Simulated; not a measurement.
# Mo6Ge2, r2SCAN: a self-consistent calculation at fixed positions

Program: an electronic-structure code (development build), plane waves with its own PAW datasets. The cell is a known structure type with other elements put in, at an estimated volume. It was generated, and needn't be a real material.

## Input

Lengths are in Å, energies in eV and positions fractional. Keys for the starting density, mixing and convergence are left out.

```yaml
crystal:
  lattice:
    - [5.010719, 0.0, 0.0]
    - [0.0, 5.010719, 0.0]
    - [0.0, 0.0, 5.010719]
  atoms:
    - { symbol: Mo, position: [0.25, 0.0, 0.5] }
    - { symbol: Mo, position: [0.5, 0.75, 0.0] }
    - { symbol: Mo, position: [0.75, 0.0, 0.5] }
    - { symbol: Mo, position: [0.5, 0.25, 0.0] }
    - { symbol: Mo, position: [0.0, 0.5, 0.75] }
    - { symbol: Mo, position: [0.0, 0.5, 0.25] }
    - { symbol: Ge, position: [0.0, 0.0, 0.0] }
    - { symbol: Ge, position: [0.5, 0.5, 0.5] }
kpoints:
  mp_grid: { grid: [4, 4, 4], shift: [0.0, 0.0, 0.0] }
magnetization:
  spin_polarized: false
scf:
  occupations: { method: methfessel_paxton, width: 0.0559 }
  lower_state_search: "off"
hamiltonian:
  pseudopotentials: { kind: paw }
  xc: r2scan
basis:
  ecutwfc: 500
```

## Result

- Free energy: -38412.3656 eV per cell, -4801.5457 eV per atom (its zero depends on the PAW datasets)
- Energy extrapolated to zero smearing: -38412.3655 eV per cell
- Valence electrons: 112
- k-points at the start of the run: 10
- Spin: not polarised

Electrons near each atom are the smooth valence density's integral over a sphere (radii in Å: Mo 1.40, Ge 1.40). The spheres may overlap, only waves up to 11 Å⁻¹ are summed, and the values aren't ionic charges.

| Atom | Electrons |
|---|---|
| Mo 1 | 12.74 |
| Mo 2 | 12.74 |
| Mo 3 | 12.74 |
| Mo 4 | 12.74 |
| Mo 5 | 12.74 |
| Mo 6 | 12.74 |
| Ge 7 | 13.32 |
| Ge 8 | 13.32 |

Long-wave Fourier components of the smooth valence density, as its integral over the cell times exp(-iG·r), in electrons:

| h k l | d, Å | Re | Im |
|---|---|---|---|
| 0 1 1 | 3.543 | 3.06 | 0.00 |
| 0 1 -1 | 3.543 | 3.06 | 0.00 |
| 1 0 1 | 3.543 | 3.06 | 0.00 |
| 1 0 -1 | 3.543 | 3.06 | 0.00 |
| 1 1 0 | 3.543 | 3.06 | 0.00 |
| 1 -1 0 | 3.543 | 3.06 | 0.00 |
| 0 0 2 | 2.505 | 29.8 | 0.00 |
| 0 2 0 | 2.505 | 29.8 | 0.00 |
| 2 0 0 | 2.505 | 29.8 | 0.00 |
| 0 1 2 | 2.241 | 20.9 | 0.00 |
| 0 1 -2 | 2.241 | 20.9 | 0.00 |
| 0 2 1 | 2.241 | -20.9 | 0.00 |
| 0 2 -1 | 2.241 | -20.9 | 0.00 |
| 1 0 2 | 2.241 | -20.9 | 0.00 |

This state isn't known to be the ground state.
